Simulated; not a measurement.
# Si2O6Na4, PBEsol: a self-consistent calculation at fixed positions

Program: an electronic-structure code (development build), plane waves with its own PAW datasets. The cell is a slab in vacuum. It was generated, and needn't be a real material.

## Input

Lengths are in Å, energies in eV and positions fractional. Keys for the starting density, mixing and convergence are left out.

```yaml
crystal:
  lattice:
    - [5.925343, 0.0, 0.0]
    - [-0.103992, -4.784156, 0.0]
    - [0.0, 0.0, 20.40180993]
  atoms:
    - { symbol: Si, position: [0.903757, 0.418961, 0.49844162] }
    - { symbol: Si, position: [0.591507, 0.947624, 0.49373893] }
    - { symbol: O, position: [0.045604, 0.505749, 0.56463934] }
    - { symbol: O, position: [0.450888, 0.008819, 0.43376344] }
    - { symbol: O, position: [0.041688, 0.487588, 0.43467291] }
    - { symbol: O, position: [0.462241, 0.998444, 0.56518375] }
    - { symbol: Na, position: [0.075718, 0.002374, 0.5833703] }
    - { symbol: Na, position: [0.41334, 0.48889, 0.41798473] }
    - { symbol: Na, position: [0.075296, 0.994112, 0.4166297] }
    - { symbol: Na, position: [0.401829, 0.500532, 0.57791772] }
    - { symbol: O, position: [0.804653, 0.119356, 0.49471054] }
    - { symbol: O, position: [0.681954, 0.605314, 0.49512926] }
kpoints:
  mp_grid: { grid: [3, 4, 1], shift: [0.5, 0.5, 0.0] }
magnetization:
  spin_polarized: false
scf:
  occupations: { method: fermi_dirac, width: 0.0192 }
  lower_state_search: "off"
hamiltonian:
  pseudopotentials: { kind: paw }
  xc: pbesol
efield:
  axis: 3
  dipole_correction: true
basis:
  ecutwfc: 420
```

## Result

- Free energy: -10521.5821 eV per cell, -876.7985 eV per atom (its zero depends on the PAW datasets)
- Energy extrapolated to zero smearing: -10521.5821 eV per cell
- Valence electrons: 80
- k-points at the start of the run: 6
- Spin: not polarised

Electrons near each atom are the smooth valence density's integral over a sphere (radii in Å: Si 1.40, O 0.95, Na 1.40). The spheres may overlap, only waves up to 11 Å⁻¹ are summed, and the values aren't ionic charges.

| Atom | Electrons |
|---|---|
| Si 1 | 8.14 |
| Si 2 | 8.06 |
| O 3 | 5.77 |
| O 4 | 5.87 |
| O 5 | 5.83 |
| O 6 | 5.74 |
| Na 7 | 8.33 |
| Na 8 | 8.42 |
| Na 9 | 8.38 |
| Na 10 | 8.44 |
| O 11 | 6.17 |
| O 12 | 5.96 |

Long-wave Fourier components of the smooth valence density, as its integral over the cell times exp(-iG·r), in electrons:

| h k l | d, Å | Re | Im |
|---|---|---|---|
| 0 0 1 | 20.402 | -72.7 | -0.81 |
| 0 0 2 | 10.201 | 53.1 | 1.39 |
| 0 0 3 | 6.801 | -26.3 | -1.62 |
| 1 0 0 | 5.924 | 0.33 | -8.95 |
| 1 0 1 | 5.689 | 0.31 | 6.72 |
| 1 0 -1 | 5.689 | -0.52 | 6.14 |
| 1 0 2 | 5.123 | -1.32 | -0.05 |
| 1 0 -2 | 5.123 | 0.40 | 0.80 |
| 0 0 4 | 5.101 | -0.51 | 1.51 |
| 0 1 0 | 4.784 | -0.22 | -1.54 |
| 0 1 1 | 4.658 | -0.10 | 1.54 |
| 0 1 -1 | 4.658 | 0.89 | 1.34 |
| 1 0 3 | 4.467 | 2.43 | -9.14 |
| 1 0 -3 | 4.467 | -0.21 | -9.80 |

This state isn't known to be the ground state.
